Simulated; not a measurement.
# CaF2Al2P2, PBEsol: a self-consistent calculation at fixed positions

Program: an electronic-structure code (development build), plane waves with its own PAW datasets. The cell is a stack of two films. It was generated, and needn't be a real material.

## Input

Lengths are in Å, energies in eV and positions fractional. Keys for the starting density, mixing and convergence are left out.

```yaml
crystal:
  lattice:
    - [3.860501, 0.012428, 0.02547]
    - [1.919488, -3.340153, -0.013642]
    - [0.064282, 0.076869, 9.526244]
  atoms:
    - { symbol: Ca, position: [0.684739, 0.211435, 0.151956] }
    - { symbol: F, position: [0.295617, 0.889422, 0.106161] }
    - { symbol: F, position: [0.006745, 0.518173, 0.242992] }
    - { symbol: Al, position: [0.067007, 0.820406, 0.442642] }
    - { symbol: Al, position: [0.42435, 0.157164, 0.779928] }
    - { symbol: P, position: [0.396076, 0.115656, 0.568684] }
    - { symbol: P, position: [0.836, 0.458982, 0.846805] }
kpoints:
  mp_grid: { grid: [5, 5, 2], shift: [0.0, 0.5, 0.0] }
magnetization:
  spin_polarized: false
scf:
  occupations: { method: fermi_dirac, width: 0.0261 }
  lower_state_search: "off"
hamiltonian:
  pseudopotentials: { kind: paw }
  xc: pbesol
basis:
  ecutwfc: 420
```

## Result

- Free energy: -5927.6418 eV per cell, -846.8060 eV per atom (its zero depends on the PAW datasets)
- Energy extrapolated to zero smearing: -5927.6418 eV per cell
- Valence electrons: 40
- k-points at the start of the run: 26
- Spin: not polarised

Electrons near each atom are the smooth valence density's integral over a sphere (radii in Å: Ca 1.40, F 0.96, Al 1.40, P 1.39). The spheres may overlap, only waves up to 11 Å⁻¹ are summed, and the values aren't ionic charges.

| Atom | Electrons |
|---|---|
| Ca 1 | 8.60 |
| F 2 | 6.72 |
| F 3 | 6.69 |
| Al 4 | 1.89 |
| Al 5 | 2.85 |
| P 6 | 4.69 |
| P 7 | 4.69 |

Long-wave Fourier components of the smooth valence density, as its integral over the cell times exp(-iG·r), in electrons:

| h k l | d, Å | Re | Im |
|---|---|---|---|
| 0 0 1 | 9.525 | 7.64 | -11.3 |
| 0 0 2 | 4.762 | -6.54 | -11.8 |
| 1 0 0 | 3.353 | 1.07 | -0.21 |
| 0 1 0 | 3.346 | 0.34 | -3.70 |
| 1 1 0 | 3.335 | -1.61 | -2.01 |
| 1 0 1 | 3.182 | -0.74 | -2.11 |
| 0 0 3 | 3.175 | -12.2 | 0.24 |
| 0 1 -1 | 3.173 | 1.43 | -0.99 |
| 1 1 1 | 3.151 | 7.21 | -5.11 |
| 1 1 -1 | 3.144 | 3.36 | -2.00 |
| 1 0 -1 | 3.143 | -0.86 | 4.17 |
| 0 1 1 | 3.141 | 1.21 | 0.99 |
| 1 0 2 | 2.767 | -7.58 | 1.09 |
| 0 1 -2 | 2.759 | 8.69 | 8.58 |

This state isn't known to be the ground state.
